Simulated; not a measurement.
# CsBa3S7, r2SCAN: a self-consistent calculation at fixed positions

Program: an electronic-structure code (development build), plane waves with its own PAW datasets. The cell is a known structure type with other elements put in, at an estimated volume. It was generated, and needn't be a real material.

## Input

Lengths are in Å, energies in eV and positions fractional. Keys for the starting density, mixing and convergence are left out.

```yaml
crystal:
  lattice:
    - [0.0, 5.687954, 0.0]
    - [6.100051, -2.843977, 4.667303]
    - [6.100051, 2.843977, -4.667303]
  atoms:
    - { symbol: Cs, position: [0.0, 0.0, 0.0] }
    - { symbol: Ba, position: [0.38448, 0.62425, 0.85529] }
    - { symbol: Ba, position: [0.38448, 0.14471, 0.37575] }
    - { symbol: Ba, position: [0.09192, 0.59192, 0.40808] }
    - { symbol: S, position: [0.70443, 0.79998, 0.39112] }
    - { symbol: S, position: [0.70443, 0.60888, 0.20002] }
    - { symbol: S, position: [0.04156, 0.27529, 0.19217] }
    - { symbol: S, position: [0.04156, 0.80783, 0.72471] }
    - { symbol: S, position: [0.49643, 0.29119, 0.70881] }
    - { symbol: S, position: [0.08595, 0.29119, 0.70881] }
    - { symbol: S, position: [0.43944, 0.93944, 0.06056] }
kpoints:
  mp_grid: { grid: [4, 3, 3], shift: [0.5, 0.5, 0.5] }
magnetization:
  spin_polarized: false
scf:
  occupations: { method: cold, width: 0.0374 }
  lower_state_search: "off"
hamiltonian:
  pseudopotentials: { kind: paw }
  xc: r2scan
basis:
  ecutwfc: 500
```

## Result

- Free energy: -29931.1320 eV per cell, -2721.0120 eV per atom (its zero depends on the PAW datasets)
- Energy extrapolated to zero smearing: -29931.1309 eV per cell
- Valence electrons: 81
- k-points at the start of the run: 12
- Spin: not polarised

Electrons near each atom are the smooth valence density's integral over a sphere (radii in Å: Cs 1.40, Ba 1.40, S 1.32). The spheres may overlap, only waves up to 11 Å⁻¹ are summed, and the values aren't ionic charges.

| Atom | Electrons |
|---|---|
| Cs 1 | 6.78 |
| Ba 2 | 7.33 |
| Ba 3 | 7.33 |
| Ba 4 | 7.35 |
| S 5 | 5.18 |
| S 6 | 5.18 |
| S 7 | 5.21 |
| S 8 | 5.21 |
| S 9 | 5.18 |
| S 10 | 5.18 |
| S 11 | 5.18 |

Long-wave Fourier components of the smooth valence density, as its integral over the cell times exp(-iG·r), in electrons:

| h k l | d, Å | Re | Im |
|---|---|---|---|
| 0 0 1 | 7.413 | 0.67 | -3.53 |
| 0 1 0 | 7.413 | 0.67 | 3.53 |
| 0 1 1 | 6.100 | 8.16 | 0.00 |
| 1 0 1 | 5.155 | 6.67 | 0.00 |
| 1 -1 0 | 5.155 | 6.67 | 0.00 |
| 1 0 0 | 4.857 | 3.00 | -9.67 |
| 1 -1 1 | 4.857 | 3.00 | 9.67 |
| 0 1 -1 | 4.667 | 5.56 | 4.66 |
| 1 0 2 | 3.800 | 3.94 | -4.83 |
| 1 1 1 | 3.800 | 3.94 | 4.83 |
| 1 -2 0 | 3.800 | 3.94 | -4.83 |
| 1 -1 -1 | 3.800 | 3.94 | 4.83 |
| 0 1 2 | 3.728 | 1.51 | 2.52 |
| 0 2 1 | 3.728 | 1.51 | -2.52 |

This state isn't known to be the ground state.
